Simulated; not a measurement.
# Sb2Ni3S2SrB6, a composed functional: a self-consistent calculation at fixed positions

Program: an electronic-structure code (development build), plane waves with its own PAW datasets. The cell is a stack of two films. It was generated, and needn't be a real material.

## Input

Lengths are in Å, energies in eV and positions fractional. Keys for the starting density, mixing and convergence are left out.

```yaml
crystal:
  lattice:
    - [4.703036, -0.064336, 0.038338]
    - [-1.392996, 4.579711, 0.049519]
    - [0.076816, 0.13095, 9.713514]
  atoms:
    - { symbol: Sb, position: [0.558833, 0.650332, 0.479304] }
    - { symbol: Sb, position: [0.898234, 0.317019, 0.205505] }
    - { symbol: Ni, position: [0.405723, 0.319812, 0.199603] }
    - { symbol: Ni, position: [0.058956, 0.147988, 0.478476] }
    - { symbol: Ni, position: [0.552918, 0.148583, 0.476048] }
    - { symbol: S, position: [0.604142, 0.751151, 0.083846] }
    - { symbol: S, position: [0.176916, 0.888008, 0.31674] }
    - { symbol: Sr, position: [0.86864, 0.012435, 0.712966] }
    - { symbol: B, position: [0.3521, 0.505418, 0.644189] }
    - { symbol: B, position: [0.380539, 0.510891, 0.789357] }
    - { symbol: B, position: [0.359974, 0.213949, 0.889573] }
    - { symbol: B, position: [0.372675, 0.804837, 0.890276] }
    - { symbol: B, position: [0.070091, 0.50908, 0.893686] }
    - { symbol: B, position: [0.657196, 0.510322, 0.887876] }
kpoints:
  mp_grid: { grid: [4, 4, 2], shift: [0.0, 0.5, 0.0] }
magnetization:
  spin_polarized: false
scf:
  occupations: { method: fermi_dirac }
  lower_state_search: "off"
hamiltonian:
  pseudopotentials: { kind: paw }
  xc: { exchange: { b88: 0.17, pbe: 0.83 }, correlation: lda }
basis:
  ecutwfc: 420
```

## Result

- Free energy: -37087.0643 eV per cell, -2649.0760 eV per atom (its zero depends on the PAW datasets)
- Energy extrapolated to zero smearing: -37086.9779 eV per cell
- Valence electrons: 124
- k-points at the start of the run: 16
- Spin: not polarised

Electrons near each atom are the smooth valence density's integral over a sphere (radii in Å: Sb 1.40, Ni 1.38, S 1.32, Sr 1.40, B 1.15). The spheres may overlap, only waves up to 11 Å⁻¹ are summed, and the values aren't ionic charges.

| Atom | Electrons |
|---|---|
| Sb 1 | 13.66 |
| Sb 2 | 13.13 |
| Ni 3 | 18.00 |
| Ni 4 | 17.96 |
| Ni 5 | 17.97 |
| S 6 | 5.34 |
| S 7 | 5.48 |
| Sr 8 | 8.27 |
| B 9 | 3.51 |
| B 10 | 4.10 |
| B 11 | 2.97 |
| B 12 | 3.01 |
| B 13 | 2.91 |
| B 14 | 3.12 |

Long-wave Fourier components of the smooth valence density, as its integral over the cell times exp(-iG·r), in electrons:

| h k l | d, Å | Re | Im |
|---|---|---|---|
| 0 0 1 | 9.710 | -31.2 | -23.9 |
| 0 0 2 | 4.855 | 11.5 | 0.21 |
| 0 1 0 | 4.559 | 3.21 | -34.0 |
| 1 0 0 | 4.480 | -16.7 | -0.13 |
| 0 1 1 | 4.170 | -40.0 | 17.9 |
| 1 0 1 | 4.104 | -0.49 | 2.74 |
| 0 1 -1 | 4.085 | 1.66 | 4.44 |
| 1 0 -1 | 4.032 | 7.26 | -8.64 |
| 1 -1 0 | 3.831 | 19.2 | 8.16 |
| 1 -1 -1 | 3.567 | 2.22 | -5.15 |
| 1 -1 1 | 3.560 | -16.7 | -5.14 |
| 0 1 2 | 3.369 | 7.51 | 10.9 |
| 1 0 2 | 3.331 | -6.04 | 5.44 |
| 0 1 -2 | 3.279 | 21.4 | -3.23 |

This state isn't known to be the ground state.
